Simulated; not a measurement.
# BaGeAg2S4, r2SCAN: a self-consistent calculation at fixed positions

Program: an electronic-structure code (development build), plane waves with its own PAW datasets. The cell is a known structure type with other elements put in, at an estimated volume. It was generated, and needn't be a real material.

## Input

Lengths are in Å, energies in eV and positions fractional. Keys for the starting density, mixing and convergence are left out.

```yaml
crystal:
  lattice:
    - [-3.511275, 3.999021, 3.376776]
    - [3.511275, -3.999021, 3.376776]
    - [3.511275, 3.999021, -3.376776]
  atoms:
    - { symbol: Ba, position: [0.0, 0.0, 0.0] }
    - { symbol: Ge, position: [0.5, 0.0, 0.5] }
    - { symbol: Ag, position: [0.2041, 0.5, 0.7041] }
    - { symbol: Ag, position: [0.7959, 0.5, 0.2959] }
    - { symbol: S, position: [0.5335, 0.3959, 0.5262] }
    - { symbol: S, position: [0.8697, 0.0073, 0.4738] }
    - { symbol: S, position: [0.4665, 0.9927, 0.8624] }
    - { symbol: S, position: [0.1303, 0.6041, 0.1376] }
kpoints:
  mp_grid: { grid: [4, 4, 4], shift: [0.5, 0.5, 0.5] }
magnetization:
  spin_polarized: false
scf:
  occupations: { method: fermi_dirac }
  lower_state_search: "off"
hamiltonian:
  pseudopotentials: { kind: paw }
  xc: r2scan
basis:
  ecutwfc: 500
```

## Result

- Free energy: -29105.5745 eV per cell, -3638.1968 eV per atom (its zero depends on the PAW datasets)
- Energy extrapolated to zero smearing: -29105.5727 eV per cell
- Valence electrons: 86
- k-points at the start of the run: 17
- Spin: not polarised

Electrons near each atom are the smooth valence density's integral over a sphere (radii in Å: Ba 1.40, Ge 1.40, Ag 1.40, S 1.32). The spheres may overlap, only waves up to 11 Å⁻¹ are summed, and the values aren't ionic charges.

| Atom | Electrons |
|---|---|
| Ba 1 | 7.33 |
| Ge 2 | 12.92 |
| Ag 3 | 18.08 |
| Ag 4 | 18.08 |
| S 5 | 5.35 |
| S 6 | 5.35 |
| S 7 | 5.35 |
| S 8 | 5.35 |

Long-wave Fourier components of the smooth valence density, as the integral over the cell of the density times exp(-iG·r), in electrons:

| h k l | d, Å | Re | Im |
|---|---|---|---|
| 0 0 1 | 5.277 | -17.8 | 0.00 |
| 1 -1 0 | 5.277 | -17.8 | 0.00 |
| 0 1 -1 | 5.160 | 1.24 | 0.00 |
| 1 0 0 | 5.160 | 1.24 | 0.00 |
| 0 1 0 | 4.868 | -12.3 | 0.00 |
| 1 0 -1 | 4.868 | -12.3 | 0.00 |
| 1 -1 1 | 3.999 | -16.7 | 0.00 |
| 1 -1 -1 | 3.511 | 32.5 | 0.00 |
| 1 1 -1 | 3.377 | 31.2 | 0.00 |
| 0 1 -2 | 3.090 | 34.3 | -8.54 |
| 1 0 1 | 3.090 | 34.3 | -8.54 |
| 1 -2 1 | 3.090 | 34.3 | -8.54 |
| 2 -1 0 | 3.090 | 34.3 | 8.54 |
| 0 1 1 | 2.903 | 1.99 | 5.42 |

This state isn't known to be the ground state.
